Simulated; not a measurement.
# TlBiS2, r2SCAN: a self-consistent calculation at fixed positions

Program: an electronic-structure code (development build), plane waves with its own PAW datasets. The cell matches entry 2209681 of the Crystallography Open Database, at 1.016 times its volume per atom.

## Input

Lengths are in Å, energies in eV and positions fractional. Keys for the starting density, mixing and convergence are left out.

```yaml
crystal:
  lattice:
    - [2.062839, 3.572938, 0.0]
    - [-2.062839, 3.572938, 0.0]
    - [0.0, -2.381959, 7.329003]
  atoms:
    - { symbol: Tl, position: [0.5, 0.5, 0.5] }
    - { symbol: Bi, position: [0.0, 0.0, 0.0] }
    - { symbol: S, position: [0.2624, 0.2624, 0.7872] }
    - { symbol: S, position: [0.7376, 0.7376, 0.2128] }
kpoints:
  mp_grid: { grid: [5, 5, 3], shift: [0.5, 0.5, 0.0] }
magnetization:
  spin_polarized: false
scf:
  occupations: { method: fermi_dirac }
  lower_state_search: "off"
hamiltonian:
  pseudopotentials: { kind: paw }
  xc: r2scan
basis:
  ecutwfc: 500
```

## Result

- Free energy: -25683.2391 eV per cell, -6420.8098 eV per atom (its zero depends on the PAW datasets)
- Energy extrapolated to zero smearing: -25683.2389 eV per cell
- Valence electrons: 40
- k-points at the start of the run: 24
- Spin: not polarised

Electrons near each atom are the smooth valence density's integral over a sphere (radii in Å: Tl 1.40, Bi 1.40, S 1.32). The spheres may overlap, only waves up to 11 Å⁻¹ are summed, and the values aren't ionic charges.

| Atom | Electrons |
|---|---|
| Tl 1 | 11.17 |
| Bi 2 | 12.59 |
| S 3 | 5.26 |
| S 4 | 5.26 |

Long-wave Fourier components of the smooth valence density, as its integral over the cell times exp(-iG·r), in electrons:

| h k l | d, Å | Re | Im |
|---|---|---|---|
| 0 0 1 | 7.329 | 4.10 | 0.00 |
| 0 0 2 | 3.664 | 11.4 | 0.00 |
| 0 1 0 | 3.527 | 0.49 | 0.00 |
| 1 0 0 | 3.527 | 0.49 | 0.00 |
| 1 1 -1 | 3.527 | 0.49 | 0.00 |
| 0 1 -1 | 3.398 | 10.3 | 0.00 |
| 1 0 -1 | 3.398 | 10.3 | 0.00 |
| 1 1 0 | 3.398 | 10.3 | 0.00 |
| 0 1 1 | 2.996 | 19.8 | 0.00 |
| 1 0 1 | 2.996 | 19.8 | 0.00 |
| 1 1 -2 | 2.996 | 19.8 | 0.00 |
| 0 1 -2 | 2.773 | -0.90 | 0.00 |
| 1 0 -2 | 2.773 | -0.90 | 0.00 |
| 1 1 1 | 2.773 | -0.90 | 0.00 |

This state isn't known to be the ground state.
